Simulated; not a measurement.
# Rh4K2O6, r2SCAN: a self-consistent calculation at fixed positions

Program: an electronic-structure code (development build), plane waves with its own PAW datasets. The cell is a slab in vacuum. It was generated, and needn't be a real material.

## Input

Lengths are in Å, energies in eV and positions fractional. Keys for the starting density, mixing and convergence are left out.

```yaml
crystal:
  lattice:
    - [5.901111, 0.0, 0.0]
    - [2.946226, 6.289376, 0.0]
    - [0.0, 0.0, 15.421058]
  atoms:
    - { symbol: Rh, position: [0.367567, 0.95175, 0.08887] }
    - { symbol: Rh, position: [0.150619, 0.836662, 0.259755] }
    - { symbol: Rh, position: [0.695155, 0.828423, 0.245313] }
    - { symbol: Rh, position: [0.911461, 0.958767, 0.087298] }
    - { symbol: K, position: [0.650266, 0.406305, 0.156455] }
    - { symbol: K, position: [0.108596, 0.467109, 0.028379] }
    - { symbol: O, position: [0.712682, 0.743115, 0.135582] }
    - { symbol: O, position: [0.225462, 0.778425, 0.139335] }
    - { symbol: O, position: [0.552649, 0.622976, 0.288323] }
    - { symbol: O, position: [0.093631, 0.099992, 0.04611] }
    - { symbol: O, position: [0.89817, 0.001017, 0.205689] }
    - { symbol: O, position: [0.531063, 0.082774, 0.04955] }
kpoints:
  mp_grid: { grid: [4, 3, 1], shift: [0.0, 0.0, 0.0] }
magnetization:
  spin_polarized: false
scf:
  occupations: { method: cold, width: 0.0152 }
  lower_state_search: "off"
hamiltonian:
  pseudopotentials: { kind: paw }
  xc: r2scan
basis:
  ecutwfc: 500
```

## Result

- Free energy: -32143.5554 eV per cell, -2678.6296 eV per atom (its zero depends on the PAW datasets)
- Energy extrapolated to zero smearing: -32143.5559 eV per cell
- Valence electrons: 122
- k-points at the start of the run: 7
- Spin: not polarised

Electrons near each atom are the smooth valence density's integral over a sphere (radii in Å: Rh 1.40, K 1.40, O 0.95). The spheres may overlap, only waves up to 11 Å⁻¹ are summed, and the values aren't ionic charges.

| Atom | Electrons |
|---|---|
| Rh 1 | 18.12 |
| Rh 2 | 17.00 |
| Rh 3 | 16.56 |
| Rh 4 | 17.04 |
| K 5 | 7.91 |
| K 6 | 7.83 |
| O 7 | 5.78 |
| O 8 | 5.84 |
| O 9 | 5.52 |
| O 10 | 6.01 |
| O 11 | 6.00 |
| O 12 | 5.82 |

Long-wave Fourier components of the smooth valence density, as its integral over the cell times exp(-iG·r), in electrons:

| h k l | d, Å | Re | Im |
|---|---|---|---|
| 0 0 1 | 15.421 | 60.4 | -83.7 |
| 0 0 2 | 7.710 | -15.1 | -55.5 |
| 0 1 0 | 6.289 | 41.9 | 37.7 |
| 0 1 1 | 5.824 | 62.2 | -24.4 |
| 0 1 -1 | 5.824 | -11.0 | 30.9 |
| 1 0 0 | 5.344 | 5.05 | 3.23 |
| 1 1 0 | 5.341 | 9.05 | -3.58 |
| 0 0 3 | 5.140 | -4.89 | -11.6 |
| 1 0 1 | 5.049 | 14.2 | -4.59 |
| 1 0 -1 | 5.049 | -2.47 | -3.29 |
| 1 1 1 | 5.047 | -5.04 | -13.2 |
| 1 1 -1 | 5.047 | 0.95 | 11.6 |
| 0 1 2 | 4.874 | 8.25 | -56.7 |
| 0 1 -2 | 4.874 | -7.12 | -4.06 |

This state isn't known to be the ground state.
